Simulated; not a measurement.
# H4Ca12, r2SCAN: a self-consistent calculation at fixed positions

Program: an electronic-structure code (development build), plane waves with its own PAW datasets. The cell is a known structure type with other elements put in, then strained and with its atoms displaced. It was generated, and needn't be a real material.

## Input

Lengths are in Å, energies in eV and positions fractional. Keys for the starting density, mixing and convergence are left out.

```yaml
crystal:
  lattice:
    - [6.996824, -0.001672, -0.036739]
    - [-0.002145, 9.380567, 0.051457]
    - [-0.031955, 0.034888, 6.388774]
  atoms:
    - { symbol: H, position: [0.368114, 0.249879, 0.94071] }
    - { symbol: H, position: [0.117791, 0.754486, 0.459516] }
    - { symbol: H, position: [0.883043, 0.249207, 0.542286] }
    - { symbol: H, position: [0.617789, 0.7522, 0.043248] }
    - { symbol: Ca, position: [0.046995, 0.254624, 0.114492] }
    - { symbol: Ca, position: [0.456847, 0.748349, 0.646653] }
    - { symbol: Ca, position: [0.548675, 0.249342, 0.341765] }
    - { symbol: Ca, position: [0.972094, 0.756602, 0.843416] }
    - { symbol: Ca, position: [0.17464, 0.051269, 0.649263] }
    - { symbol: Ca, position: [0.311713, 0.935937, 0.168848] }
    - { symbol: Ca, position: [0.686347, 0.438687, 0.836263] }
    - { symbol: Ca, position: [0.824899, 0.558566, 0.346154] }
    - { symbol: Ca, position: [0.818084, 0.924771, 0.331065] }
    - { symbol: Ca, position: [0.675866, 0.068118, 0.838353] }
    - { symbol: Ca, position: [0.327334, 0.570191, 0.160353] }
    - { symbol: Ca, position: [0.168249, 0.43999, 0.66628] }
kpoints:
  mp_grid: { grid: [3, 2, 3], shift: [0.0, 0.5, 0.0] }
magnetization:
  spin_polarized: false
scf:
  occupations: { method: fermi_dirac }
  lower_state_search: "off"
hamiltonian:
  pseudopotentials: { kind: paw }
  xc: r2scan
basis:
  ecutwfc: 500
```

## Result

- Free energy: -21922.1987 eV per cell, -1370.1374 eV per atom (its zero depends on the PAW datasets)
- Energy extrapolated to zero smearing: -21921.9755 eV per cell
- Valence electrons: 124
- k-points at the start of the run: 9
- Spin: not polarised

Electrons near each atom are the smooth valence density's integral over a sphere (radii in Å: H 0.66, Ca 1.40). The spheres may overlap, only waves up to 11 Å⁻¹ are summed, and the values aren't ionic charges.

| Atom | Electrons |
|---|---|
| H 1 | 0.57 |
| H 2 | 0.57 |
| H 3 | 0.56 |
| H 4 | 0.56 |
| Ca 5 | 8.42 |
| Ca 6 | 8.42 |
| Ca 7 | 8.40 |
| Ca 8 | 8.43 |
| Ca 9 | 8.43 |
| Ca 10 | 8.43 |
| Ca 11 | 8.43 |
| Ca 12 | 8.43 |
| Ca 13 | 8.42 |
| Ca 14 | 8.41 |
| Ca 15 | 8.42 |
| Ca 16 | 8.43 |

Long-wave Fourier components of the smooth valence density, as its integral over the cell times exp(-iG·r), in electrons:

| h k l | d, Å | Re | Im |
|---|---|---|---|
| 0 1 0 | 9.380 | -0.13 | 1.47 |
| 1 0 0 | 6.997 | 1.43 | -0.39 |
| 0 0 1 | 6.388 | 0.60 | 0.92 |
| 1 -1 0 | 5.609 | -2.00 | -1.21 |
| 1 1 0 | 5.607 | 1.51 | -0.88 |
| 0 1 1 | 5.307 | -3.22 | -2.93 |
| 0 1 -1 | 5.253 | 2.76 | -1.85 |
| 1 0 -1 | 4.742 | 1.40 | -2.88 |
| 1 0 1 | 4.694 | 1.95 | 1.42 |
| 0 2 0 | 4.690 | 8.39 | 1.75 |
| 1 -1 -1 | 4.246 | -2.54 | 3.23 |
| 1 1 -1 | 4.218 | 3.65 | 0.00 |
| 1 1 1 | 4.211 | 4.67 | 0.66 |
| 1 -1 1 | 4.184 | -4.25 | 1.17 |

This state isn't known to be the ground state.
